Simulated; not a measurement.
# Rb2Zn8P6O6Ti2La2, LDA: a self-consistent calculation at fixed positions

Program: an electronic-structure code (development build), plane waves with its own PAW datasets. The cell is a stack of two films. It was generated, and needn't be a real material.

## Input

Lengths are in Å, energies in eV and positions fractional. Keys for the starting density, mixing and convergence are left out.

```yaml
crystal:
  lattice:
    - [4.016237, 0.171028, 0.052693]
    - [-0.171028, -3.983014, 0.038788]
    - [0.384017, -0.282683, 28.97174]
  atoms:
    - { symbol: Rb, position: [0.048642, 0.205902, 0.039032] }
    - { symbol: Rb, position: [0.035611, 0.24595, 0.394163] }
    - { symbol: Zn, position: [0.53855, 0.205571, 0.277121] }
    - { symbol: Zn, position: [0.553487, 0.228883, 0.633033] }
    - { symbol: Zn, position: [0.041013, 0.707057, 0.271208] }
    - { symbol: Zn, position: [0.072111, 0.71903, 0.63327] }
    - { symbol: Zn, position: [0.53349, 0.22058, 0.160267] }
    - { symbol: Zn, position: [0.554184, 0.228083, 0.520365] }
    - { symbol: Zn, position: [0.071747, 0.705298, 0.165636] }
    - { symbol: Zn, position: [0.059302, 0.72273, 0.517126] }
    - { symbol: P, position: [0.546842, 0.691487, 0.320664] }
    - { symbol: P, position: [0.560774, 0.696364, 0.678647] }
    - { symbol: P, position: [0.568803, 0.718013, 0.118096] }
    - { symbol: P, position: [0.549495, 0.734897, 0.474784] }
    - { symbol: P, position: [0.018264, 0.21742, 0.219267] }
    - { symbol: P, position: [0.037332, 0.211008, 0.576566] }
    - { symbol: O, position: [0.032, 0.729879, 0.826807] }
    - { symbol: O, position: [0.975815, 0.73925, 0.959596] }
    - { symbol: O, position: [0.484894, 0.703566, 0.760172] }
    - { symbol: O, position: [0.471748, 0.731471, 0.892031] }
    - { symbol: O, position: [0.468833, 0.224902, 0.825102] }
    - { symbol: O, position: [0.494945, 0.243843, 0.956552] }
    - { symbol: Ti, position: [0.519773, 0.712917, 0.825383] }
    - { symbol: Ti, position: [0.49056, 0.73268, 0.955752] }
    - { symbol: La, position: [0.979589, 0.248269, 0.762596] }
    - { symbol: La, position: [0.984753, 0.214244, 0.890851] }
kpoints:
  mp_grid: { grid: [5, 5, 1], shift: [0.5, 0.0, 0.5] }
magnetization:
  spin_polarized: false
scf:
  occupations: { method: fermi_dirac }
  lower_state_search: "off"
hamiltonian:
  pseudopotentials: { kind: paw }
  xc: lda
basis:
  ecutwfc: 420
```

## Result

- Free energy: -57070.3771 eV per cell, -2195.0145 eV per atom (its zero depends on the PAW datasets)
- Energy extrapolated to zero smearing: -57070.2718 eV per cell
- Valence electrons: 226
- k-points at the start of the run: 13
- Spin: not polarised

Electrons near each atom are the smooth valence density's integral over a sphere (radii in Å: Rb 1.40, Zn 1.40, P 1.39, O 0.95, Ti 1.40, La 1.40). The spheres may overlap, only waves up to 11 Å⁻¹ are summed, and the values aren't ionic charges.

| Atom | Electrons |
|---|---|
| Rb 1 | 7.47 |
| Rb 2 | 7.44 |
| Zn 3 | 11.44 |
| Zn 4 | 11.41 |
| Zn 5 | 11.40 |
| Zn 6 | 11.39 |
| Zn 7 | 11.45 |
| Zn 8 | 11.40 |
| Zn 9 | 11.42 |
| Zn 10 | 11.42 |
| P 11 | 4.55 |
| P 12 | 4.57 |
| P 13 | 4.58 |
| P 14 | 4.59 |
| P 15 | 4.65 |
| P 16 | 4.61 |
| O 17 | 5.69 |
| O 18 | 5.64 |
| O 19 | 5.63 |
| O 20 | 5.74 |
| O 21 | 5.70 |
| O 22 | 5.65 |
| Ti 23 | 12.19 |
| Ti 24 | 11.87 |
| La 25 | 8.10 |
| La 26 | 8.15 |

Long-wave Fourier components of the smooth valence density, as its integral over the cell times exp(-iG·r), in electrons:

| h k l | d, Å | Re | Im |
|---|---|---|---|
| 0 0 1 | 28.959 | 10.0 | 17.2 |
| 0 0 2 | 14.480 | -12.2 | 2.17 |
| 0 0 3 | 9.653 | -25.0 | 42.3 |
| 0 0 4 | 7.240 | 3.62 | -1.94 |
| 0 0 5 | 5.792 | 1.11 | 6.38 |
| 0 0 6 | 4.827 | 28.4 | 37.8 |
| 0 0 7 | 4.137 | -9.51 | 16.9 |
| 1 0 0 | 4.004 | -11.8 | -4.38 |
| 1 0 1 | 3.981 | -10.2 | -14.5 |
| 0 1 0 | 3.971 | -5.33 | 10.0 |
| 1 0 -1 | 3.951 | -8.24 | 11.2 |
| 0 1 1 | 3.946 | -11.6 | 6.76 |
| 0 1 -1 | 3.924 | 12.3 | 12.4 |
| 1 0 2 | 3.887 | 1.50 | -9.02 |

This state isn't known to be the ground state.
